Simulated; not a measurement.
# B2Be4O6F2, r2SCAN: a self-consistent calculation at fixed positions

Program: an electronic-structure code (development build), plane waves with its own PAW datasets. The cell matches entry 4347898 of the Crystallography Open Database, at 1.036 times its volume per atom.

## Input

Lengths are in Å, energies in eV and positions fractional. Keys for the starting density, mixing and convergence are left out.

```yaml
crystal:
  lattice:
    - [4.495748, 0.0, 0.0]
    - [-2.247874, 3.893437, 0.0]
    - [-2.247874, 1.297812, 8.418188]
  atoms:
    - { symbol: B, position: [0.75, 0.25, 0.2501] }
    - { symbol: B, position: [0.25, 0.75, 0.7499] }
    - { symbol: Be, position: [0.43716, 0.56284, 0.31148] }
    - { symbol: Be, position: [0.06284, 0.93716, 0.18852] }
    - { symbol: Be, position: [0.56284, 0.43716, 0.68852] }
    - { symbol: Be, position: [0.93716, 0.06284, 0.81148] }
    - { symbol: O, position: [0.05878, 0.25, 0.2501] }
    - { symbol: O, position: [0.75, 0.55868, 0.2501] }
    - { symbol: O, position: [0.44132, 0.94122, 0.2501] }
    - { symbol: O, position: [0.94122, 0.75, 0.7499] }
    - { symbol: O, position: [0.25, 0.44132, 0.7499] }
    - { symbol: O, position: [0.55868, 0.05878, 0.7499] }
    - { symbol: F, position: [0.5, 0.5, 0.5] }
    - { symbol: F, position: [0.0, 0.0, 0.0] }
kpoints:
  mp_grid: { grid: [5, 5, 2], shift: [0.5, 0.5, 0.0] }
magnetization:
  spin_polarized: false
scf:
  occupations: { method: fermi_dirac }
  lower_state_search: "off"
hamiltonian:
  pseudopotentials: { kind: paw }
  xc: r2scan
basis:
  ecutwfc: 500
```

## Result

- Free energy: -5738.0735 eV per cell, -409.8624 eV per atom (its zero depends on the PAW datasets)
- Energy extrapolated to zero smearing: -5738.0735 eV per cell
- Valence electrons: 64
- k-points at the start of the run: 26
- Spin: not polarised

Electrons near each atom are the smooth valence density's integral over a sphere (radii in Å: B 1.15, Be 1.31, O 0.95, F 0.96). The spheres may overlap, only waves up to 11 Å⁻¹ are summed, and the values aren't ionic charges.

| Atom | Electrons |
|---|---|
| B 1 | 5.14 |
| B 2 | 5.14 |
| Be 3 | 4.53 |
| Be 4 | 4.52 |
| Be 5 | 4.53 |
| Be 6 | 4.52 |
| O 7 | 6.01 |
| O 8 | 6.01 |
| O 9 | 6.01 |
| O 10 | 6.01 |
| O 11 | 6.01 |
| O 12 | 6.01 |
| F 13 | 6.84 |
| F 14 | 6.84 |

Long-wave Fourier components of the smooth valence density, as the integral over the cell of the density times exp(-iG·r), in electrons:

| h k l | d, Å | Re | Im |
|---|---|---|---|
| 0 0 1 | 8.418 | -0.03 | 0.00 |
| 0 0 2 | 4.209 | -25.2 | 0.00 |
| 0 1 1 | 3.721 | 8.36 | 0.00 |
| 1 0 -1 | 3.721 | 8.36 | 0.00 |
| 1 -1 0 | 3.721 | 8.36 | 0.00 |
| 0 1 -1 | 3.314 | 16.7 | 0.00 |
| 1 0 1 | 3.314 | 16.7 | 0.00 |
| 1 -1 -2 | 3.314 | 16.7 | 0.00 |
| 0 0 3 | 2.806 | 0.05 | 0.00 |
| 0 1 3 | 2.452 | 12.6 | 0.00 |
| 1 0 -3 | 2.452 | 12.6 | 0.00 |
| 1 -1 2 | 2.452 | 12.6 | 0.00 |
| 1 1 0 | 2.248 | 0.39 | 0.00 |
| 1 -2 -1 | 2.248 | 0.39 | 0.00 |

This state isn't known to be the ground state.
